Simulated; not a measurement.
# Tm2Br2O4H4, PBE: a self-consistent calculation at fixed positions

Program: an electronic-structure code (development build), plane waves with its own PAW datasets. The cell is a known structure type with other elements put in, then strained and with its atoms displaced. It was generated, and needn't be a real material.

## Input

Lengths are in Å, energies in eV and positions fractional. Keys for the starting density, mixing and convergence are left out.

```yaml
crystal:
  lattice:
    - [6.181569, 0.085654, -0.092195]
    - [0.049353, 3.531809, 0.014149]
    - [-1.874371, 0.000318, 6.542497]
  atoms:
    - { symbol: Tm, position: [0.276269, 0.236058, 0.105557] }
    - { symbol: Tm, position: [0.722486, 0.749941, 0.898878] }
    - { symbol: Br, position: [0.234022, 0.75341, 0.425267] }
    - { symbol: Br, position: [0.779363, 0.240075, 0.581837] }
    - { symbol: O, position: [0.107079, 0.747348, 0.910848] }
    - { symbol: O, position: [0.894856, 0.254825, 0.087407] }
    - { symbol: H, position: [0.125134, 0.768792, 0.765788] }
    - { symbol: H, position: [0.870035, 0.23577, 0.243884] }
    - { symbol: O, position: [0.544324, 0.753009, 0.152965] }
    - { symbol: O, position: [0.443411, 0.259718, 0.83553] }
    - { symbol: H, position: [0.642363, 0.749099, 0.292552] }
    - { symbol: H, position: [0.360454, 0.241252, 0.702155] }
kpoints:
  mp_grid: { grid: [3, 5, 3], shift: [0.0, 0.5, 0.0] }
magnetization:
  spin_polarized: false
scf:
  occupations: { method: fermi_dirac }
  lower_state_search: "off"
hamiltonian:
  pseudopotentials: { kind: paw }
  xc: pbe
basis:
  ecutwfc: 420
```

## Result

- Free energy: -33732.2994 eV per cell, -2811.0249 eV per atom (its zero depends on the PAW datasets)
- Energy extrapolated to zero smearing: -33731.8056 eV per cell
- Valence electrons: 88
- k-points at the start of the run: 23
- Spin: not polarised

Electrons near each atom are the smooth valence density's integral over a sphere (radii in Å: Tm 1.40, Br 1.40, O 0.95, H 0.66). The spheres may overlap, only waves up to 11 Å⁻¹ are summed, and the values aren't ionic charges.

| Atom | Electrons |
|---|---|
| Tm 1 | 20.90 |
| Tm 2 | 20.90 |
| Br 3 | 6.13 |
| Br 4 | 6.12 |
| O 5 | 5.85 |
| O 6 | 5.78 |
| H 7 | 0.91 |
| H 8 | 0.74 |
| O 9 | 5.88 |
| O 10 | 5.92 |
| H 11 | 1.06 |
| H 12 | 1.24 |

Long-wave Fourier components of the smooth valence density, as its integral over the cell times exp(-iG·r), in electrons:

| h k l | d, Å | Re | Im |
|---|---|---|---|
| 0 0 1 | 6.514 | 38.2 | 0.06 |
| 1 0 0 | 5.915 | -7.00 | -0.56 |
| 1 0 -1 | 5.191 | 15.0 | 0.17 |
| 1 0 1 | 3.858 | -21.2 | 0.36 |
| 0 1 0 | 3.531 | 1.50 | 0.08 |
| 1 0 -2 | 3.283 | 23.9 | 0.84 |
| 0 0 2 | 3.257 | 10.8 | -0.58 |
| 0 1 1 | 3.115 | -12.9 | -0.48 |
| 0 1 -1 | 3.093 | 14.0 | 1.60 |
| 1 1 0 | 3.071 | -22.7 | -1.69 |
| 2 0 -1 | 3.046 | -18.6 | -0.72 |
| 1 -1 0 | 2.994 | 22.3 | -0.71 |
| 2 0 0 | 2.958 | -25.6 | 0.74 |
| 1 1 -1 | 2.945 | -16.3 | -1.99 |

This state isn't known to be the ground state.
